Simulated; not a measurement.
# H2Cl2Er2, r2SCAN: a self-consistent calculation at fixed positions

Program: an electronic-structure code (development build), plane waves with its own PAW datasets. The cell is a known structure type with other elements put in, at an estimated volume. It was generated, and needn't be a real material.

## Input

Lengths are in Å, energies in eV and positions fractional. Keys for the starting density, mixing and convergence are left out.

```yaml
crystal:
  lattice:
    - [1.83693986, 3.18167226, 0.0]
    - [-1.83693986, 3.18167226, 0.0]
    - [-1.83693986, 1.06055411, 8.9870329]
  atoms:
    - { symbol: H, position: [0.198, 0.604, 0.594] }
    - { symbol: H, position: [0.802, 0.396, 0.406] }
    - { symbol: Cl, position: [0.3893, 0.2214, 0.1679] }
    - { symbol: Cl, position: [0.6107, 0.7786, 0.8321] }
    - { symbol: Er, position: [0.11723, 0.76554, 0.35169], spin: 3.0 }
    - { symbol: Er, position: [0.88277, 0.23446, 0.64831], spin: -3.0 }
kpoints:
  mp_grid: { grid: [6, 6, 2], shift: [0.0, 0.0, 0.0] }
magnetization:
  spin_polarized: true
scf:
  occupations: { method: fermi_dirac }
hamiltonian:
  pseudopotentials: { kind: paw }
  xc: r2scan
basis:
  ecutwfc: 500
```

## Result

- Free energy: -26408.0759 eV per cell, -4401.3460 eV per atom (its zero depends on the PAW datasets)
- Energy extrapolated to zero smearing: -26408.0084 eV per cell
- Valence electrons: 60
- k-points at the start of the run: 26
- Spin: collinear
- Total spin moment of the cell: about 0.0 μB

Electrons near each atom are the smooth valence density's integral over a sphere (radii in Å: H 0.66, Cl 1.28, Er 1.40). The spheres may overlap, only waves up to 11 Å⁻¹ are summed, and the values aren't ionic charges. The spin moments are the program's own, from other spheres that don't overlap.

| Atom | Electrons | Spin moment, μB |
|---|---|---|
| H 1 | 0.73 | 0.00 |
| H 2 | 0.73 | 0.00 |
| Cl 3 | 6.31 | 0.00 |
| Cl 4 | 6.31 | 0.00 |
| Er 5 | 19.94 | 2.79 |
| Er 6 | 19.94 | -2.79 |

Long-wave Fourier components of the smooth valence density, as its integral over the cell times exp(-iG·r), in electrons:

| h k l | d, Å | Re | Im |
|---|---|---|---|
| 0 0 1 | 8.987 | -19.9 | 0.00 |
| 0 0 2 | 4.494 | -14.6 | 0.00 |
| 1 1 0 | 3.160 | 16.7 | 0.00 |
| 1 0 0 | 3.160 | 16.7 | 0.00 |
| 0 1 1 | 3.160 | 16.6 | 0.00 |
| 1 1 1 | 3.097 | 3.05 | 0.00 |
| 0 1 0 | 3.097 | 3.05 | 0.00 |
| 1 0 -1 | 3.097 | 3.05 | 0.00 |
| 0 0 3 | 2.996 | 20.3 | 0.00 |
| 1 1 -1 | 2.877 | -33.2 | 0.00 |
| 1 0 1 | 2.877 | -33.2 | 0.00 |
| 0 1 2 | 2.877 | -33.2 | 0.00 |
| 0 1 -1 | 2.740 | -16.1 | 0.00 |
| 1 1 2 | 2.740 | -16.1 | 0.00 |

This state isn't known to be the ground state. An open f shell has many self-consistent states, and a run often ends in a higher one.
